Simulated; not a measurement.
# GdNi5, a composed functional: a self-consistent calculation at fixed positions

Program: an electronic-structure code (development build), plane waves with its own PAW datasets. The cell matches entry 1522365 of the Crystallography Open Database, at 0.992 times its volume per atom.

## Input

Lengths are in Å, energies in eV and positions fractional. Keys for the starting density, mixing and convergence are left out.

```yaml
crystal:
  lattice:
    - [4.8862496, 0.0, 0.0]
    - [-2.4431248, 4.23161182, 0.0]
    - [0.0, 0.0, 3.95885937]
  atoms:
    - { symbol: Gd, position: [0.0, 0.0, 0.0] }
    - { symbol: Ni, position: [0.5, 0.0, 0.5] }
    - { symbol: Ni, position: [0.5, 0.5, 0.5] }
    - { symbol: Ni, position: [0.0, 0.5, 0.5] }
    - { symbol: Ni, position: [0.3333, 0.6667, 0.0] }
    - { symbol: Ni, position: [0.6666, 0.3333, 0.0] }
kpoints:
  mp_grid: { grid: [4, 4, 5], shift: [0.0, 0.0, 0.5] }
magnetization:
  spin_polarized: false
scf:
  occupations: { method: cold, width: 0.273 }
  lower_state_search: "off"
hamiltonian:
  pseudopotentials: { kind: paw }
  xc: { exchange: slater, correlation: pbe }
basis:
  ecutwfc: 420
```

## Result

- Free energy: -37762.6694 eV per cell, -6293.7782 eV per atom (its zero depends on the PAW datasets)
- Energy extrapolated to zero smearing: -37762.5329 eV per cell
- Valence electrons: 108
- k-points at the start of the run: 21
- Spin: not polarised

Electrons near each atom are the smooth valence density's integral over a sphere (radii in Å: Gd 1.40, Ni 1.38). The spheres may overlap, only waves up to 11 Å⁻¹ are summed, and the values aren't ionic charges.

| Atom | Electrons |
|---|---|
| Gd 1 | 15.91 |
| Ni 2 | 17.91 |
| Ni 3 | 17.92 |
| Ni 4 | 17.92 |
| Ni 5 | 17.91 |
| Ni 6 | 17.91 |

Long-wave Fourier components of the smooth valence density, as its integral over the cell times exp(-iG·r), in electrons:

| h k l | d, Å | Re | Im |
|---|---|---|---|
| 1 0 0 | 4.232 | -17.6 | 0.00 |
| 1 -1 0 | 4.232 | -17.6 | 0.00 |
| 0 1 0 | 4.232 | -17.6 | 0.00 |
| 0 0 1 | 3.959 | -2.30 | 0.00 |
| 1 0 1 | 2.891 | 10.1 | 0.00 |
| 1 0 -1 | 2.891 | 10.1 | 0.00 |
| 1 -1 1 | 2.891 | 10.1 | 0.00 |
| 1 -1 -1 | 2.891 | 10.1 | 0.00 |
| 0 1 1 | 2.891 | 10.1 | 0.00 |
| 0 1 -1 | 2.891 | 10.1 | 0.00 |
| 2 -1 0 | 2.443 | 20.5 | 0.02 |
| 1 1 0 | 2.443 | 20.5 | 0.01 |
| 1 -2 0 | 2.443 | 20.5 | 0.01 |
| 2 0 0 | 2.116 | 28.8 | -0.01 |

This state isn't known to be the ground state.
